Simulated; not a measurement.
# V2O8BaIr2, a composed functional: a self-consistent calculation at fixed positions

Program: an electronic-structure code (development build), plane waves with its own PAW datasets. The cell is a known structure type with other elements put in, at an estimated volume. It was generated, and needn't be a real material.

## Input

Lengths are in Å, energies in eV and positions fractional. Keys for the starting density, mixing and convergence are left out.

```yaml
crystal:
  lattice:
    - [2.522347, 4.368822, 0.0]
    - [-2.522347, 4.368822, 0.0]
    - [0.0, -2.912551, 7.471575]
  atoms:
    - { symbol: V, position: [0.42458, 0.42458, 0.27374] }
    - { symbol: V, position: [0.57542, 0.57542, 0.72626] }
    - { symbol: O, position: [0.34994, 0.34994, 0.04982] }
    - { symbol: O, position: [0.65006, 0.65006, 0.95018] }
    - { symbol: Ba, position: [0.0, 0.0, 0.0] }
    - { symbol: O, position: [0.87865, 0.56535, 0.65895] }
    - { symbol: O, position: [0.21495, 0.87865, 0.65895] }
    - { symbol: O, position: [0.56535, 0.21495, 0.65895] }
    - { symbol: O, position: [0.12135, 0.43465, 0.34105] }
    - { symbol: O, position: [0.78505, 0.12135, 0.34105] }
    - { symbol: O, position: [0.43465, 0.78505, 0.34105] }
    - { symbol: Ir, position: [0.16957, 0.16957, 0.50871] }
    - { symbol: Ir, position: [0.83043, 0.83043, 0.49129] }
kpoints:
  mp_grid: { grid: [4, 4, 3], shift: [0.5, 0.5, 0.0] }
magnetization:
  spin_polarized: false
scf:
  occupations: { method: fermi_dirac }
  lower_state_search: "off"
hamiltonian:
  pseudopotentials: { kind: paw }
  xc: { exchange: { rpbe: 0.77, b88: 0.23 }, correlation: pbesol }
basis:
  ecutwfc: 420
```

## Result

- Free energy: -40319.8268 eV per cell, -3101.5251 eV per atom (its zero depends on the PAW datasets)
- Energy extrapolated to zero smearing: -40319.7430 eV per cell
- Valence electrons: 118
- k-points at the start of the run: 24
- Spin: not polarised

Electrons near each atom are the smooth valence density's integral over a sphere (radii in Å: V 1.40, O 0.95, Ba 1.40, Ir 1.40). The spheres may overlap, only waves up to 11 Å⁻¹ are summed, and the values aren't ionic charges.

| Atom | Electrons |
|---|---|
| V 1 | 14.73 |
| V 2 | 14.73 |
| O 3 | 5.71 |
| O 4 | 5.71 |
| Ba 5 | 7.34 |
| O 6 | 5.81 |
| O 7 | 5.81 |
| O 8 | 5.81 |
| O 9 | 5.81 |
| O 10 | 5.81 |
| O 11 | 5.81 |
| Ir 12 | 16.37 |
| Ir 13 | 16.37 |

Long-wave Fourier components of the smooth valence density, as its integral over the cell times exp(-iG·r), in electrons:

| h k l | d, Å | Re | Im |
|---|---|---|---|
| 0 0 1 | 7.472 | -33.7 | 0.00 |
| 0 1 0 | 4.288 | -5.89 | 0.00 |
| 1 0 0 | 4.288 | -5.89 | 0.00 |
| 1 1 -1 | 4.288 | -5.89 | 0.00 |
| 1 1 0 | 4.071 | 1.11 | 0.00 |
| 0 1 -1 | 4.071 | 1.11 | 0.00 |
| 1 0 -1 | 4.071 | 1.11 | 0.00 |
| 0 0 2 | 3.736 | 6.03 | 0.00 |
| 0 1 1 | 3.445 | -20.1 | 0.00 |
| 1 0 1 | 3.445 | -20.1 | 0.00 |
| 1 1 -2 | 3.445 | -20.1 | 0.00 |
| 0 1 -2 | 3.129 | 26.7 | 0.00 |
| 1 0 -2 | 3.129 | 26.7 | 0.00 |
| 1 1 1 | 3.129 | 26.7 | 0.00 |

This state isn't known to be the ground state.
